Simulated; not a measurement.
# MgPt2, PBE: a self-consistent calculation at fixed positions

Program: an electronic-structure code (development build), plane waves with its own PAW datasets. The cell is a crystal's, with a point defect. It was generated, and needn't be a real material.

## Input

Lengths are in Å, energies in eV and positions fractional. Keys for the starting density, mixing and convergence are left out.

```yaml
crystal:
  lattice:
    - [3.988385, -0.001992, -0.002216]
    - [-0.001992, 3.990193, -0.000296]
    - [-0.002125, -0.000283, 3.825256]
  atoms:
    - { symbol: Mg, position: [0.989754, 0.977632, 0.03695] }
    - { symbol: Pt, position: [0.020525, 0.526208, 0.520949] }
    - { symbol: Pt, position: [0.451157, 0.026219, 0.46471] }
kpoints:
  mp_grid: { grid: [5, 5, 5], shift: [0.5, 0.5, 0.0] }
magnetization:
  spin_polarized: false
scf:
  occupations: { method: gaussian, width: 0.04 }
  lower_state_search: "off"
hamiltonian:
  pseudopotentials: { kind: paw }
  xc: pbe
basis:
  ecutwfc: 420
```

## Result

- Free energy: -26970.1875 eV per cell, -8990.0625 eV per atom (its zero depends on the PAW datasets)
- Energy extrapolated to zero smearing: -26970.1869 eV per cell
- Valence electrons: 46
- k-points at the start of the run: 63
- Spin: not polarised

Electrons near each atom are the smooth valence density's integral over a sphere (radii in Å: Mg 1.40, Pt 1.40). The spheres may overlap, only waves up to 11 Å⁻¹ are summed, and the values aren't ionic charges.

| Atom | Electrons |
|---|---|
| Mg 1 | 9.22 |
| Pt 2 | 16.92 |
| Pt 3 | 16.92 |

Long-wave Fourier components of the smooth valence density, as its integral over the cell times exp(-iG·r), in electrons:

| h k l | d, Å | Re | Im |
|---|---|---|---|
| 0 1 0 | 3.990 | 7.83 | 1.15 |
| 1 0 0 | 3.988 | 8.40 | -5.29 |
| 0 0 1 | 3.825 | -18.0 | -3.01 |
| 1 -1 0 | 2.822 | -12.4 | -5.62 |
| 1 1 0 | 2.819 | -13.1 | 2.90 |
| 1 0 -1 | 2.762 | 6.42 | 2.85 |
| 0 1 -1 | 2.761 | 7.01 | 5.94 |
| 0 1 1 | 2.761 | 6.30 | -4.14 |
| 1 0 1 | 2.759 | 5.60 | 6.43 |
| 1 -1 -1 | 2.272 | 21.4 | 4.18 |
| 1 1 -1 | 2.271 | 21.1 | 0.73 |
| 1 -1 1 | 2.270 | 19.7 | 2.35 |
| 1 1 1 | 2.269 | 20.5 | -0.60 |
| 0 2 0 | 1.995 | 17.7 | -2.57 |

This state isn't known to be the ground state.
